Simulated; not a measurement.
# AlLiSi, r2SCAN: a self-consistent calculation at fixed positions

Program: an electronic-structure code (development build), plane waves with its own PAW datasets. The cell matches entry 8103924 of the Crystallography Open Database, at 1.015 times its volume per atom.

## Input

Lengths are in Å, energies in eV and positions fractional. Keys for the starting density, mixing and convergence are left out.

```yaml
crystal:
  lattice:
    - [0.0, 2.980026, 2.980026]
    - [2.980026, 0.0, 2.980026]
    - [2.980026, 2.980026, 0.0]
  atoms:
    - { symbol: Al, position: [0.0, 0.0, 0.0] }
    - { symbol: Li, position: [0.5, 0.5, 0.5] }
    - { symbol: Si, position: [0.25, 0.25, 0.25] }
kpoints:
  mp_grid: { grid: [5, 5, 5], shift: [0.0, 0.0, 0.0] }
magnetization:
  spin_polarized: false
scf:
  occupations: { method: cold, width: 0.0136 }
  lower_state_search: "off"
hamiltonian:
  pseudopotentials: { kind: paw }
  xc: r2scan
basis:
  ecutwfc: 500
```

## Result

- Free energy: -1385.3225 eV per cell, -461.7742 eV per atom (its zero depends on the PAW datasets)
- Energy extrapolated to zero smearing: -1385.3225 eV per cell
- Valence electrons: 10
- k-points at the start of the run: 10
- Spin: not polarised

Electrons near each atom are the smooth valence density's integral over a sphere (radii in Å: Al 1.40, Li 1.40, Si 1.40). The spheres may overlap, only waves up to 11 Å⁻¹ are summed, and the values aren't ionic charges.

| Atom | Electrons |
|---|---|
| Al 1 | 2.05 |
| Li 2 | 2.88 |
| Si 3 | 3.45 |

Long-wave Fourier components of the smooth valence density, as its integral over the cell times exp(-iG·r), in electrons:

| h k l | d, Å | Re | Im |
|---|---|---|---|
| 0 0 1 | 3.441 | -1.19 | -1.60 |
| 0 1 0 | 3.441 | -1.19 | -1.60 |
| 1 0 0 | 3.441 | -1.19 | -1.60 |
| 1 1 1 | 3.441 | -1.19 | 1.60 |
| 0 1 1 | 2.980 | 1.20 | 0.00 |
| 1 0 1 | 2.980 | 1.20 | 0.00 |
| 1 1 0 | 2.980 | 1.20 | 0.00 |
| 0 1 -1 | 2.107 | 1.49 | 0.00 |
| 1 0 -1 | 2.107 | 1.49 | 0.00 |
| 1 1 2 | 2.107 | 1.49 | 0.00 |
| 1 2 1 | 2.107 | 1.49 | 0.00 |
| 1 -1 0 | 2.107 | 1.49 | 0.00 |
| 2 1 1 | 2.107 | 1.49 | 0.00 |
| 0 1 2 | 1.797 | -1.60 | -0.22 |

This state isn't known to be the ground state.
